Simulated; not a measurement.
# Cs2Nb2Zn2Sb6, PBEsol with spin-orbit coupling: a self-consistent calculation at fixed positions

Program: an electronic-structure code (development build), plane waves with its own PAW datasets. The cell is a known structure type with other elements put in, then strained and with its atoms displaced. It was generated, and needn't be a real material.

## Input

Lengths are in Å, energies in eV and positions fractional. Keys for the starting density, mixing and convergence are left out.

```yaml
crystal:
  lattice:
    - [4.110322, 0.000146, 0.001911]
    - [2.054889, -7.65831, -7.2e-05]
    - [-0.005073, -0.001463, -10.9182]
  atoms:
    - { symbol: Cs, position: [0.738491, 0.518815, 0.7444] }
    - { symbol: Cs, position: [0.267269, 0.473088, 0.252325] }
    - { symbol: Nb, position: [0.977732, 0.003401, 0.994006] }
    - { symbol: Nb, position: [0.003602, 0.996873, 0.502355] }
    - { symbol: Zn, position: [0.455724, 0.075859, 0.755458] }
    - { symbol: Zn, position: [0.546532, 0.927389, 0.249977] }
    - { symbol: Sb, position: [0.375507, 0.234944, 0.935413] }
    - { symbol: Sb, position: [0.634201, 0.752734, 0.427014] }
    - { symbol: Sb, position: [0.654324, 0.743637, 0.059268] }
    - { symbol: Sb, position: [0.362611, 0.248623, 0.560101] }
    - { symbol: Sb, position: [0.033025, 0.894205, 0.744559] }
    - { symbol: Sb, position: [0.954816, 0.112058, 0.243919] }
kpoints:
  mp_grid: { grid: [5, 3, 2], shift: [0.5, 0.5, 0.0] }
magnetization:
  noncollinear: true
  spin_orbit: true
scf:
  occupations: { method: fermi_dirac }
hamiltonian:
  pseudopotentials: { kind: paw_fr }
  xc: pbesol
basis:
  ecutwfc: 420
```

## Result

- Free energy: -65196.6256 eV per cell, -5433.0521 eV per atom (its zero depends on the PAW datasets)
- Energy extrapolated to zero smearing: -65196.5257 eV per cell
- Valence electrons: 158
- k-points at the start of the run: 16
- Spin: spinor wavefunctions, with every site's spin moment under 0.01 μB

Electrons near each atom are the smooth valence density's integral over a sphere (radii in Å: Cs 1.40, Nb 1.40, Zn 1.40, Sb 1.40). The spheres may overlap, only waves up to 11 Å⁻¹ are summed, and the values aren't ionic charges.

| Atom | Electrons |
|---|---|
| Cs 1 | 6.70 |
| Cs 2 | 6.71 |
| Nb 3 | 11.18 |
| Nb 4 | 11.13 |
| Zn 5 | 11.79 |
| Zn 6 | 11.73 |
| Sb 7 | 13.32 |
| Sb 8 | 13.25 |
| Sb 9 | 13.16 |
| Sb 10 | 13.20 |
| Sb 11 | 13.36 |
| Sb 12 | 13.31 |

Long-wave Fourier components of the smooth valence density, as its integral over the cell times exp(-iG·r), in electrons:

| h k l | d, Å | Re | Im |
|---|---|---|---|
| 0 0 1 | 10.918 | 0.39 | 0.01 |
| 0 1 0 | 7.658 | 50.7 | -0.97 |
| 0 1 1 | 6.271 | 12.9 | 0.78 |
| 0 1 -1 | 6.269 | -10.8 | -1.96 |
| 0 0 2 | 5.459 | -3.06 | 1.08 |
| 0 1 2 | 4.446 | -6.64 | 1.09 |
| 0 1 -2 | 4.445 | -5.45 | -1.19 |
| 1 0 0 | 3.970 | -9.02 | 3.14 |
| 1 1 0 | 3.970 | -15.9 | 2.07 |
| 0 2 0 | 3.829 | -1.52 | -2.65 |
| 1 0 -1 | 3.732 | -14.3 | 2.45 |
| 1 1 -1 | 3.732 | 13.2 | 0.21 |
| 1 1 1 | 3.730 | -15.1 | 1.87 |
| 1 0 1 | 3.730 | 14.1 | 3.56 |

This state isn't known to be the ground state.
